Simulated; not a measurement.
# S6Rh2, r2SCAN: a self-consistent calculation at fixed positions

Program: an electronic-structure code (development build), plane waves with its own PAW datasets. The cell is a known structure type with other elements put in, at an estimated volume. It was generated, and needn't be a real material.

## Input

Lengths are in Å, energies in eV and positions fractional. Keys for the starting density, mixing and convergence are left out.

```yaml
crystal:
  lattice:
    - [2.618012, -1.872933, -4.734938]
    - [0.0, 3.218975, -4.734938]
    - [3.642757, 1.872933, 4.734938]
  atoms:
    - { symbol: S, position: [0.917, 0.583, 0.75] }
    - { symbol: S, position: [0.25, 0.917, 0.75] }
    - { symbol: S, position: [0.583, 0.25, 0.75] }
    - { symbol: S, position: [0.083, 0.417, 0.25] }
    - { symbol: S, position: [0.75, 0.083, 0.25] }
    - { symbol: S, position: [0.417, 0.75, 0.25] }
    - { symbol: Rh, position: [0.0, 0.0, 0.0] }
    - { symbol: Rh, position: [0.5, 0.5, 0.5] }
kpoints:
  mp_grid: { grid: [4, 4, 4], shift: [0.0, 0.0, 0.0] }
magnetization:
  spin_polarized: false
scf:
  occupations: { method: fermi_dirac }
  lower_state_search: "off"
hamiltonian:
  pseudopotentials: { kind: paw }
  xc: r2scan
basis:
  ecutwfc: 500
```

## Result

- Free energy: -18265.0050 eV per cell, -2283.1256 eV per atom (its zero depends on the PAW datasets)
- Energy extrapolated to zero smearing: -18264.9023 eV per cell
- Valence electrons: 70
- k-points at the start of the run: 13
- Spin: not polarised

Electrons near each atom are the smooth valence density's integral over a sphere (radii in Å: S 1.32, Rh 1.40). The spheres may overlap, only waves up to 11 Å⁻¹ are summed, and the values aren't ionic charges.

| Atom | Electrons |
|---|---|
| S 1 | 5.21 |
| S 2 | 5.21 |
| S 3 | 5.21 |
| S 4 | 5.21 |
| S 5 | 5.21 |
| S 6 | 5.21 |
| Rh 7 | 16.63 |
| Rh 8 | 16.63 |

Long-wave Fourier components of the smooth valence density, as its integral over the cell times exp(-iG·r), in electrons:

| h k l | d, Å | Re | Im |
|---|---|---|---|
| 0 1 -1 | 4.211 | 26.1 | 0.00 |
| 1 0 -1 | 4.211 | 26.1 | 0.00 |
| 1 1 0 | 4.211 | 26.1 | 0.00 |
| 0 1 1 | 3.107 | 21.9 | 0.00 |
| 1 1 -2 | 3.107 | 21.9 | 0.00 |
| 1 0 1 | 3.107 | 21.9 | 0.00 |
| 1 2 -1 | 2.863 | 13.5 | 0.00 |
| 1 -1 0 | 2.863 | 13.5 | 0.00 |
| 2 1 -1 | 2.863 | 13.5 | 0.00 |
| 0 0 2 | 2.659 | 6.98 | 0.00 |
| 1 2 0 | 2.521 | 9.06 | 0.00 |
| 1 2 -2 | 2.521 | -9.06 | 0.00 |
| 1 -1 1 | 2.521 | 9.06 | 0.00 |
| 1 -1 -1 | 2.521 | -9.06 | 0.00 |

This state isn't known to be the ground state.
